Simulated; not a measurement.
# Rb2Hg2O8, r2SCAN: a self-consistent calculation at fixed positions

Program: an electronic-structure code (development build), plane waves with its own PAW datasets. The cell is a known structure type with other elements put in, then strained and with its atoms displaced. It was generated, and needn't be a real material.

## Input

Lengths are in Å, energies in eV and positions fractional. Keys for the starting density, mixing and convergence are left out.

```yaml
crystal:
  lattice:
    - [-0.021536, 7.765186, 0.155612]
    - [7.757241, -0.021536, -0.005311]
    - [3.871978, 3.750953, -5.844223]
  atoms:
    - { symbol: Rb, position: [0.019766, 0.016184, 0.983126] }
    - { symbol: Rb, position: [0.770505, 0.265228, 0.474193] }
    - { symbol: Hg, position: [0.514635, 0.495392, 0.976388] }
    - { symbol: Hg, position: [0.252916, 0.748404, 0.473647] }
    - { symbol: O, position: [0.268398, 0.375171, 0.631542] }
    - { symbol: O, position: [0.12663, 0.354376, 0.13511] }
    - { symbol: O, position: [0.098661, 0.002206, 0.635298] }
    - { symbol: O, position: [0.759718, 0.486868, 0.126801] }
    - { symbol: O, position: [0.497686, 0.898925, 0.882202] }
    - { symbol: O, position: [0.622938, 0.895049, 0.346936] }
    - { symbol: O, position: [0.632755, 0.24608, 0.840064] }
    - { symbol: O, position: [0.004785, 0.757267, 0.339568] }
kpoints:
  mp_grid: { grid: [3, 3, 3], shift: [0.5, 0.0, 0.5] }
magnetization:
  spin_polarized: false
scf:
  occupations: { method: fermi_dirac, width: 0.0414 }
  lower_state_search: "off"
hamiltonian:
  pseudopotentials: { kind: paw }
  xc: r2scan
basis:
  ecutwfc: 500
```

## Result

- Free energy: -38720.2811 eV per cell, -3226.6901 eV per atom (its zero depends on the PAW datasets)
- Energy extrapolated to zero smearing: -38720.1313 eV per cell
- Valence electrons: 106
- k-points at the start of the run: 14
- Spin: not polarised

Electrons near each atom are the smooth valence density's integral over a sphere (radii in Å: Rb 1.40, Hg 1.40, O 0.95). The spheres may overlap, only waves up to 11 Å⁻¹ are summed, and the values aren't ionic charges.

| Atom | Electrons |
|---|---|
| Rb 1 | 7.48 |
| Rb 2 | 7.49 |
| Hg 3 | 18.14 |
| Hg 4 | 18.14 |
| O 5 | 5.20 |
| O 6 | 5.19 |
| O 7 | 5.18 |
| O 8 | 5.21 |
| O 9 | 5.16 |
| O 10 | 5.19 |
| O 11 | 5.19 |
| O 12 | 5.22 |

Long-wave Fourier components of the smooth valence density, as its integral over the cell times exp(-iG·r), in electrons:

| h k l | d, Å | Re | Im |
|---|---|---|---|
| 1 0 0 | 6.613 | -9.30 | -9.12 |
| 0 1 1 | 6.491 | -4.49 | -12.0 |
| 0 1 0 | 6.484 | -9.24 | 6.88 |
| 1 0 1 | 6.372 | -12.0 | 7.56 |
| 0 0 1 | 5.916 | 1.16 | -1.45 |
| 1 -1 0 | 5.501 | -0.60 | -1.65 |
| 1 1 1 | 5.471 | -3.25 | -0.97 |
| 1 -1 -1 | 4.089 | 29.6 | -9.49 |
| 1 1 0 | 4.073 | 32.1 | -2.19 |
| 1 -1 1 | 3.971 | 31.2 | 3.97 |
| 1 1 2 | 3.962 | 29.8 | 3.66 |
| 2 0 1 | 3.880 | 38.5 | -0.14 |
| 0 2 1 | 3.879 | 41.3 | 7.05 |
| 1 0 -1 | 3.575 | -19.4 | 24.8 |

This state isn't known to be the ground state.
